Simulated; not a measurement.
# K2Pd2Ge2Se7Te, PBE: a self-consistent calculation at fixed positions

Program: an electronic-structure code (development build), plane waves with its own PAW datasets. The cell is a crystal's, with a point defect. It was generated, and needn't be a real material.

## Input

Lengths are in Å, energies in eV and positions fractional. Keys for the starting density, mixing and convergence are left out.

```yaml
crystal:
  lattice:
    - [-11.131603, -0.001949, 0.008353]
    - [-0.003436, -5.463579, 3.300945]
    - [-0.001525, 5.467305, 3.307096]
  atoms:
    - { symbol: K, position: [0.995909, 0.018173, 0.006523] }
    - { symbol: K, position: [0.504951, 0.006578, 0.042688] }
    - { symbol: Pd, position: [0.75491, 0.5772, 0.249052] }
    - { symbol: Pd, position: [0.251805, 0.230694, 0.585145] }
    - { symbol: Ge, position: [0.754921, 0.267897, 0.677571] }
    - { symbol: Ge, position: [0.235977, 0.683715, 0.273876] }
    - { symbol: Se, position: [0.429922, 0.908356, 0.441545] }
    - { symbol: Se, position: [0.583316, 0.487667, 0.959003] }
    - { symbol: Se, position: [0.071156, 0.925326, 0.444147] }
    - { symbol: Se, position: [0.918561, 0.481385, 0.924632] }
    - { symbol: Se, position: [0.736503, 0.909204, 0.694968] }
    - { symbol: Te, position: [0.25279, 0.688756, 0.860729] }
    - { symbol: Se, position: [0.756551, 0.16886, 0.307336] }
    - { symbol: Se, position: [0.250258, 0.264672, 0.172715] }
kpoints:
  mp_grid: { grid: [2, 3, 3], shift: [0.5, 0.5, 0.5] }
magnetization:
  spin_polarized: false
scf:
  occupations: { method: fermi_dirac }
  lower_state_search: "off"
hamiltonian:
  pseudopotentials: { kind: paw }
  xc: pbe
basis:
  ecutwfc: 420
```

## Result

- Free energy: -70878.1853 eV per cell, -5062.7275 eV per atom (its zero depends on the PAW datasets)
- Energy extrapolated to zero smearing: -70878.0086 eV per cell
- Valence electrons: 210
- k-points at the start of the run: 9
- Spin: not polarised

Electrons near each atom are the smooth valence density's integral over a sphere (radii in Å: K 1.40, Pd 1.40, Ge 1.40, Se 1.40, Te 1.40). The spheres may overlap, only waves up to 11 Å⁻¹ are summed, and the values aren't ionic charges.

| Atom | Electrons |
|---|---|
| K 1 | 7.86 |
| K 2 | 7.90 |
| Pd 3 | 17.05 |
| Pd 4 | 17.09 |
| Ge 5 | 13.28 |
| Ge 6 | 12.97 |
| Se 7 | 14.85 |
| Se 8 | 14.87 |
| Se 9 | 14.96 |
| Se 10 | 14.94 |
| Se 11 | 14.96 |
| Te 12 | 14.09 |
| Se 13 | 15.13 |
| Se 14 | 14.87 |

Long-wave Fourier components of the smooth valence density, as its integral over the cell times exp(-iG·r), in electrons:

| h k l | d, Å | Re | Im |
|---|---|---|---|
| 1 0 0 | 11.132 | 1.00 | 2.72 |
| 0 0 1 | 5.658 | -1.00 | -13.1 |
| 0 1 0 | 5.652 | 5.12 | -5.40 |
| 2 0 0 | 5.566 | -64.1 | -1.12 |
| 0 1 -1 | 5.465 | -47.4 | 3.67 |
| 1 0 1 | 5.046 | -11.4 | 10.8 |
| 1 1 0 | 5.043 | 9.49 | -13.3 |
| 1 0 -1 | 5.042 | 9.85 | 8.47 |
| 1 -1 0 | 5.037 | -11.4 | -8.32 |
| 1 1 -1 | 4.907 | 12.9 | -3.02 |
| 1 -1 1 | 4.905 | -14.6 | -6.12 |
| 2 0 1 | 3.970 | 21.6 | 6.64 |
| 2 1 0 | 3.969 | 21.9 | 18.3 |
| 2 0 -1 | 3.966 | 24.1 | -7.65 |

This state isn't known to be the ground state.
